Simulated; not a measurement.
# CuC2N2S2, PBE: a self-consistent calculation at fixed positions

Program: an electronic-structure code (development build), plane waves with its own PAW datasets. The cell is a slab in vacuum. It was generated, and needn't be a real material.

## Input

Lengths are in Å, energies in eV and positions fractional. Keys for the starting density, mixing and convergence are left out.

```yaml
crystal:
  lattice:
    - [6.0462, 0.0, 0.0]
    - [0.35447, 3.903945, 0.0]
    - [0.0, 0.0, 20.6689971]
  atoms:
    - { symbol: Cu, position: [0.090611, 0.359198, 0.59243364] }
    - { symbol: C, position: [0.847385, 0.369196, 0.47887442] }
    - { symbol: C, position: [0.255763, 0.94473, 0.4664542] }
    - { symbol: "N", position: [0.192909, 0.903168, 0.41240749] }
    - { symbol: "N", position: [0.971572, 0.372864, 0.52643127] }
    - { symbol: S, position: [0.747856, 0.376341, 0.40756636] }
    - { symbol: S, position: [0.3752, 0.942005, 0.53252366] }
kpoints:
  mp_grid: { grid: [3, 5, 1], shift: [0.5, 0.5, 0.0] }
magnetization:
  spin_polarized: false
scf:
  occupations: { method: fermi_dirac }
hamiltonian:
  pseudopotentials: { kind: paw }
  xc: pbe
basis:
  ecutwfc: 420
```

## Result

- Free energy: -9692.5900 eV per cell, -1384.6557 eV per atom (its zero depends on the PAW datasets)
- Energy extrapolated to zero smearing: -9692.5032 eV per cell
- Valence electrons: 49
- k-points at the start of the run: 8
- Spin: not polarised

Electrons near each atom are the smooth valence density's integral over a sphere (radii in Å: Cu 1.40, C 1.06, N 1.02, S 1.32). The spheres may overlap, only waves up to 11 Å⁻¹ are summed, and the values aren't ionic charges.

| Atom | Electrons |
|---|---|
| Cu 1 | 19.24 |
| C 2 | 4.67 |
| C 3 | 4.94 |
| N 4 | 5.13 |
| N 5 | 5.64 |
| S 6 | 5.55 |
| S 7 | 5.77 |

Long-wave Fourier components of the smooth valence density, as the integral over the cell of the density times exp(-iG·r), in electrons:

| h k l | d, Å | Re | Im |
|---|---|---|---|
| 0 0 1 | 20.669 | -43.4 | 5.05 |
| 0 0 2 | 10.335 | 28.7 | -8.62 |
| 0 0 3 | 6.890 | -10.2 | 9.66 |
| 1 0 0 | 6.021 | 19.2 | -12.1 |
| 1 0 1 | 5.781 | -10.9 | 17.6 |
| 1 0 -1 | 5.781 | -22.0 | 3.58 |
| 1 0 2 | 5.203 | 0.17 | -17.8 |
| 1 0 -2 | 5.203 | 18.3 | 5.18 |
| 0 0 4 | 5.167 | -5.85 | -7.82 |
| 1 0 3 | 4.534 | 9.11 | 12.8 |
| 1 0 -3 | 4.534 | -9.63 | -11.3 |
| 0 0 5 | 4.134 | 14.9 | 3.67 |
| 1 0 4 | 3.921 | -14.0 | -4.15 |
| 1 0 -4 | 3.921 | -0.82 | 13.2 |

This state isn't known to be the ground state.
